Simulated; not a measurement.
# Te2Cd2, HSE06: a self-consistent calculation at fixed positions

Program: an electronic-structure code (development build), plane waves with its own PAW datasets. The cell is a known structure type with other elements put in, then strained and with its atoms displaced. It was generated, and needn't be a real material.

## Input

Lengths are in Å, energies in eV and positions fractional. Keys for the starting density, mixing and convergence are left out.

```yaml
crystal:
  lattice:
    - [4.160336, 0.011607, 0.020012]
    - [-2.070116, 3.590968, -0.009786]
    - [0.033352, 0.000423, 6.908508]
  atoms:
    - { symbol: Te, position: [0.325967, 0.692064, 0.272375] }
    - { symbol: Te, position: [0.603873, 0.273853, 0.757423] }
    - { symbol: Cd, position: [0.948568, 0.002639, 0.99883] }
    - { symbol: Cd, position: [0.99705, 0.967626, 0.500428] }
kpoints:
  mp_grid: { grid: [3, 3, 2], shift: [0, 0, 0] }
magnetization:
  spin_polarized: false
scf:
  occupations: { method: fermi_dirac }
hamiltonian:
  pseudopotentials: { kind: paw }
  xc: hse06
basis:
  ecutwfc: 420
```

## Result

The hybrid ran on the mesh above. Its free energy and density were then corrected to a 5×5×3 mesh, by adding the change that a PBE run showed between the two meshes.

- Free energy: -30485.9342 eV per cell, -7621.4836 eV per atom (its zero depends on the PAW datasets)
- Valence electrons: 72
- k-points at the start of the run: 10
- Spin: not polarised

Electrons near each atom are the smooth valence density's integral over a sphere (radii in Å: Te 1.40, Cd 1.40). The spheres may overlap, only waves up to 11 Å⁻¹ are summed, and the values aren't ionic charges.

| Atom | Electrons |
|---|---|
| Te 1 | 14.22 |
| Te 2 | 14.21 |
| Cd 3 | 18.67 |
| Cd 4 | 18.74 |

Long-wave Fourier components of the smooth valence density, as its integral over the cell times exp(-iG·r), in electrons:

| h k l | d, Å | Re | Im |
|---|---|---|---|
| 0 0 1 | 6.908 | -1.33 | 0.31 |
| 1 0 0 | 3.610 | 15.5 | 1.96 |
| 0 1 0 | 3.597 | 24.1 | 2.18 |
| 1 -1 0 | 3.593 | 16.3 | 0.81 |
| 0 0 2 | 3.454 | 8.60 | 4.08 |
| 1 0 1 | 3.211 | -15.3 | 2.48 |
| 1 -1 1 | 3.198 | 16.1 | 7.72 |
| 0 1 1 | 3.190 | 19.6 | -2.67 |
| 0 1 -1 | 3.190 | -18.2 | -6.97 |
| 1 0 -1 | 3.188 | 14.3 | 8.92 |
| 1 -1 -1 | 3.177 | -15.8 | 3.89 |
| 1 0 2 | 2.506 | 33.9 | 4.41 |
| 1 -1 2 | 2.500 | 30.2 | 1.29 |
| 0 1 2 | 2.491 | 25.6 | 2.09 |

This state isn't known to be the ground state.
